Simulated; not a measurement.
# Rh2V2, PBE: a self-consistent calculation at fixed positions

Program: an electronic-structure code (development build), plane waves with its own PAW datasets. The cell is strained, with displaced atoms. It was generated, and needn't be a real material.

## Input

Lengths are in Å, energies in eV and positions fractional. Keys for the starting density, mixing and convergence are left out.

```yaml
crystal:
  lattice:
    - [2.793504, -0.003074, -3.615858]
    - [-0.005781, 2.740197, -0.00207]
    - [2.806023, -0.008489, 3.625431]
  atoms:
    - { symbol: Rh, position: [0.021381, 0.989737, 0.992645] }
    - { symbol: Rh, position: [0.48457, 0.054886, 0.476488] }
    - { symbol: V, position: [0.977006, 0.515235, 0.494813] }
    - { symbol: V, position: [0.481133, 0.444063, 0.001852] }
kpoints:
  mp_grid: { grid: [4, 7, 4], shift: [0.0, 0.5, 0.5] }
magnetization:
  spin_polarized: false
scf:
  occupations: { method: fermi_dirac }
  lower_state_search: "off"
hamiltonian:
  pseudopotentials: { kind: paw }
  xc: pbe
basis:
  ecutwfc: 420
```

## Result

- Free energy: -18631.8147 eV per cell, -4657.9537 eV per atom (its zero depends on the PAW datasets)
- Energy extrapolated to zero smearing: -18631.7374 eV per cell
- Valence electrons: 60
- k-points at the start of the run: 56
- Spin: not polarised

Electrons near each atom are the smooth valence density's integral over a sphere (radii in Å: Rh 1.40, V 1.40). The spheres may overlap, only waves up to 11 Å⁻¹ are summed, and the values aren't ionic charges.

| Atom | Electrons |
|---|---|
| Rh 1 | 16.53 |
| Rh 2 | 16.53 |
| V 3 | 12.37 |
| V 4 | 12.48 |

Long-wave Fourier components of the smooth valence density, as the integral over the cell of the density times exp(-iG·r), in electrons:

| h k l | d, Å | Re | Im |
|---|---|---|---|
| 0 0 1 | 4.437 | 0.14 | -1.84 |
| 1 0 0 | 4.422 | -0.09 | -2.88 |
| 1 0 -1 | 3.621 | 5.59 | -5.14 |
| 1 0 1 | 2.800 | 4.18 | -0.69 |
| 0 1 0 | 2.740 | 4.14 | -4.66 |
| 0 1 -1 | 2.336 | 1.37 | 0.82 |
| 1 -1 0 | 2.332 | 0.66 | -8.31 |
| 0 1 1 | 2.327 | 0.47 | -0.13 |
| 1 1 0 | 2.327 | -0.48 | 4.16 |
| 1 0 -2 | 2.219 | 0.00 | -0.64 |
| 0 0 2 | 2.219 | 27.7 | 3.21 |
| 2 0 -1 | 2.214 | -0.38 | -2.75 |
| 2 0 0 | 2.211 | 27.1 | 2.73 |
| 1 1 -1 | 2.187 | 26.2 | -0.78 |

This state isn't known to be the ground state.
